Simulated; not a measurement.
# LuF6Cr, PBE +U: a self-consistent calculation at fixed positions

Program: an electronic-structure code (development build), plane waves with its own PAW datasets. The cell is a known structure type with other elements put in, then strained and with its atoms displaced. It was generated, and needn't be a real material.

## Input

Lengths are in Å, energies in eV and positions fractional. Keys for the starting density, mixing and convergence are left out.

```yaml
crystal:
  lattice:
    - [3.427077, 2.049808, 2.26693]
    - [-3.401913, 2.017183, 2.257098]
    - [-0.015672, -4.046959, 2.244044]
  atoms:
    - { symbol: Lu, position: [0.498954, 0.506365, 0.496412] }
    - { symbol: F, position: [0.259737, 0.87061, 0.254563] }
    - { symbol: F, position: [0.268486, 0.272868, 0.887887] }
    - { symbol: F, position: [0.898162, 0.270316, 0.273621] }
    - { symbol: F, position: [0.761049, 0.114819, 0.734863] }
    - { symbol: F, position: [0.117981, 0.755718, 0.752411] }
    - { symbol: F, position: [0.747006, 0.719252, 0.120507] }
    - { symbol: Cr, position: [0.99877, 2.4e-05, 0.023582] }
kpoints:
  mp_grid: { grid: [4, 4, 4], shift: [0.5, 0.0, 0.0] }
magnetization:
  spin_polarized: true
scf:
  occupations: { method: cold, width: 0.1097 }
hamiltonian:
  pseudopotentials: { kind: paw }
  xc: pbe
  hubbard: { projectors: atomic, sites: [{ species: Cr, l: d, u_eff: 3.31 }] }
basis:
  ecutwfc: 420
```

## Result

- Free energy: -22962.8259 eV per cell, -2870.3532 eV per atom (its zero depends on the PAW datasets)
- Energy extrapolated to zero smearing: -22962.8259 eV per cell
- Valence electrons: 81
- k-points at the start of the run: 32
- Spin: collinear
- Total spin moment of the cell: about 3.0 μB

Electrons near each atom are the smooth valence density's integral over a sphere (radii in Å: Lu 1.40, F 0.96, Cr 1.40). The spheres may overlap, only waves up to 11 Å⁻¹ are summed, and the values aren't ionic charges. The spin moments are the program's own, from other spheres that don't overlap.

| Atom | Electrons | Spin moment, μB |
|---|---|---|
| Lu 1 | 22.33 | 0.01 |
| F 2 | 6.84 | 0.03 |
| F 3 | 6.74 | 0.01 |
| F 4 | 6.82 | 0.03 |
| F 5 | 6.78 | 0.02 |
| F 6 | 6.80 | 0.02 |
| F 7 | 6.78 | 0.02 |
| Cr 8 | 16.58 | 2.10 |

Eigenvalues of the Hubbard occupation matrices (spin up; spin down):

- Cr 8 3d: 0.44 0.47 0.97 0.97 0.97; 0.22 0.22 0.25 0.39 0.42

Long-wave Fourier components of the smooth valence density, as its integral over the cell times exp(-iG·r), in electrons:

| h k l | d, Å | Re | Im |
|---|---|---|---|
| 0 0 1 | 4.510 | -1.26 | -2.27 |
| 1 0 0 | 4.492 | -0.01 | -0.52 |
| 0 1 0 | 4.461 | -2.55 | 1.21 |
| 1 0 -1 | 3.500 | 23.4 | 0.03 |
| 0 1 -1 | 3.471 | 22.0 | -0.28 |
| 1 -1 0 | 3.414 | 23.8 | 0.74 |
| 1 1 0 | 2.964 | 29.7 | -1.23 |
| 1 0 1 | 2.939 | 28.0 | -1.78 |
| 0 1 1 | 2.938 | 28.1 | 0.65 |
| 1 1 -1 | 2.779 | 1.49 | 1.51 |
| 1 -1 -1 | 2.729 | 1.51 | -1.36 |
| 1 -1 1 | 2.716 | 0.61 | -2.91 |
| 1 1 1 | 2.256 | -29.0 | 1.02 |
| 0 0 2 | 2.255 | 4.53 | -0.76 |

This state isn't known to be the ground state.
